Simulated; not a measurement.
# O8H4Sb2Cs2, PBE: a self-consistent calculation at fixed positions

Program: an electronic-structure code (development build), plane waves with its own PAW datasets. The cell is a known structure type with other elements put in, then strained and with its atoms displaced. It was generated, and needn't be a real material.

## Input

Lengths are in Å, energies in eV and positions fractional. Keys for the starting density, mixing and convergence are left out.

```yaml
crystal:
  lattice:
    - [7.930383, 0.154011, -0.019653]
    - [0.124248, 6.348474, 0.060506]
    - [-1.50118, 0.015134, 4.641009]
  atoms:
    - { symbol: O, position: [0.318391, 0.765549, 0.826385] }
    - { symbol: O, position: [0.669527, 0.259399, 0.151572] }
    - { symbol: H, position: [0.338751, 0.746132, 0.196104] }
    - { symbol: H, position: [0.650038, 0.25767, 0.806132] }
    - { symbol: Sb, position: [0.246062, 0.76328, 0.512231] }
    - { symbol: Sb, position: [0.772158, 0.238859, 0.466206] }
    - { symbol: O, position: [0.394848, 0.745772, 0.353664] }
    - { symbol: O, position: [0.615455, 0.263507, 0.62623] }
    - { symbol: H, position: [0.011465, 0.501979, 0.504787] }
    - { symbol: H, position: [0.005147, 0.999674, 0.484184] }
    - { symbol: O, position: [0.124121, 0.545535, 0.419311] }
    - { symbol: O, position: [0.880774, 0.044125, 0.584748] }
    - { symbol: O, position: [0.870693, 0.443566, 0.595101] }
    - { symbol: O, position: [0.123706, 0.959712, 0.422601] }
    - { symbol: Cs, position: [0.25505, 0.27112, 0.005966] }
    - { symbol: Cs, position: [0.741994, 0.747741, 0.974048] }
kpoints:
  mp_grid: { grid: [3, 3, 4], shift: [0.0, 0.5, 0.0] }
magnetization:
  spin_polarized: false
scf:
  occupations: { method: fermi_dirac }
  lower_state_search: "off"
hamiltonian:
  pseudopotentials: { kind: paw }
  xc: pbe
basis:
  ecutwfc: 420
```

## Result

- Free energy: -28882.5670 eV per cell, -1805.1604 eV per atom (its zero depends on the PAW datasets)
- Energy extrapolated to zero smearing: -28882.5670 eV per cell
- Valence electrons: 100
- k-points at the start of the run: 19
- Spin: not polarised

Electrons near each atom are the smooth valence density's integral over a sphere (radii in Å: O 0.95, H 0.66, Sb 1.40, Cs 1.40). The spheres may overlap, only waves up to 11 Å⁻¹ are summed, and the values aren't ionic charges.

| Atom | Electrons |
|---|---|
| O 1 | 6.34 |
| O 2 | 6.24 |
| H 3 | 1.84 |
| H 4 | 1.51 |
| Sb 5 | 18.57 |
| Sb 6 | 18.84 |
| O 7 | 6.43 |
| O 8 | 6.29 |
| H 9 | 0.78 |
| H 10 | 0.93 |
| O 11 | 6.01 |
| O 12 | 6.34 |
| O 13 | 6.12 |
| O 14 | 6.32 |
| Cs 15 | 6.70 |
| Cs 16 | 6.70 |

Long-wave Fourier components of the smooth valence density, as its integral over the cell times exp(-iG·r), in electrons:

| h k l | d, Å | Re | Im |
|---|---|---|---|
| 1 0 0 | 7.534 | 4.66 | -0.04 |
| 0 1 0 | 6.344 | 0.58 | -0.55 |
| 1 1 0 | 4.959 | 35.3 | -2.19 |
| 1 -1 0 | 4.753 | -33.2 | 0.81 |
| 1 0 -1 | 4.645 | -10.9 | -0.23 |
| 0 0 1 | 4.637 | -32.7 | -0.18 |
| 0 1 1 | 3.778 | -2.75 | 0.16 |
| 2 0 0 | 3.767 | -31.9 | 1.38 |
| 1 1 -1 | 3.761 | -32.4 | 3.33 |
| 1 -1 -1 | 3.735 | 28.4 | -1.88 |
| 0 1 -1 | 3.710 | -1.38 | -0.25 |
| 2 0 -1 | 3.504 | 13.4 | -1.44 |
| 1 0 1 | 3.494 | -16.1 | 1.14 |
| 2 1 0 | 3.302 | -9.78 | 0.73 |

This state isn't known to be the ground state.
